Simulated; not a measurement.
# CdC3O3, PBE: a self-consistent calculation at fixed positions

Program: an electronic-structure code (development build), plane waves with its own PAW datasets. The system is an isolated atom, molecule or cluster in a periodic box.

## Input

Lengths are in Å, energies in eV and positions fractional. Keys for the starting density, mixing and convergence are left out.

```yaml
crystal:
  lattice:
    - [16.821194, 0.0, 0.0]
    - [0.0, 16.821194, 0.0]
    - [0.0, 0.0, 16.821194]
  atoms:
    - { symbol: Cd, position: [0.5, 0.5, 0.5] }
    - { symbol: C, position: [0.63451817, 0.5, 0.5] }
    - { symbol: O, position: [0.702884303, 0.5, 0.5] }
    - { symbol: C, position: [0.432740915, 0.616496153, 0.5] }
    - { symbol: O, position: [0.398557849, 0.67570296, 0.5] }
    - { symbol: C, position: [0.432740915, 0.383503847, 0.5] }
    - { symbol: O, position: [0.398557849, 0.32429704, 0.5] }
kpoints:
  mp_grid: { grid: [1, 1, 1], shift: [0.0, 0.0, 0.0] }
magnetization:
  spin_polarized: false
scf:
  occupations: { method: fermi_dirac }
  lower_state_search: "off"
hamiltonian:
  pseudopotentials: { kind: paw }
  xc: pbe
basis:
  ecutwfc: 420
```

## Result

- Free energy: -10701.6613 eV per cell, -1528.8088 eV per atom (its zero depends on the PAW datasets)
- Energy extrapolated to zero smearing: -10701.6276 eV per cell
- Valence electrons: 50
- k-points at the start of the run: 1
- Spin: not polarised

Electrons near each atom are the smooth valence density's integral over a sphere (radii in Å: Cd 1.40, C 1.06, O 0.95). The spheres may overlap, only waves up to 11 Å⁻¹ are summed, and the values aren't ionic charges.

| Atom | Electrons |
|---|---|
| Cd 1 | 18.67 |
| C 2 | 4.72 |
| O 3 | 5.96 |
| C 4 | 4.72 |
| O 5 | 5.96 |
| C 6 | 4.72 |
| O 7 | 5.96 |

Long-wave Fourier components of the smooth valence density, as its integral over the cell times exp(-iG·r), in electrons:

| h k l | d, Å | Re | Im |
|---|---|---|---|
| 0 0 1 | 16.821 | -49.2 | 0.00 |
| 0 1 0 | 16.821 | -40.7 | 0.00 |
| 1 0 0 | 16.821 | -40.6 | -1.69 |
| 0 1 1 | 11.894 | 40.0 | 0.00 |
| 0 1 -1 | 11.894 | 40.0 | 0.00 |
| 1 0 1 | 11.894 | 40.0 | 1.67 |
| 1 0 -1 | 11.894 | 40.0 | 1.67 |
| 1 1 0 | 11.894 | 33.0 | -3.04 |
| 1 -1 0 | 11.894 | 33.0 | -3.04 |
| 1 1 1 | 9.712 | -32.5 | 3.00 |
| 1 1 -1 | 9.712 | -32.5 | 3.00 |
| 1 -1 1 | 9.712 | -32.5 | 3.00 |
| 1 -1 -1 | 9.712 | -32.5 | 3.00 |
| 0 0 2 | 8.411 | 46.9 | 0.00 |

This state isn't known to be the ground state.
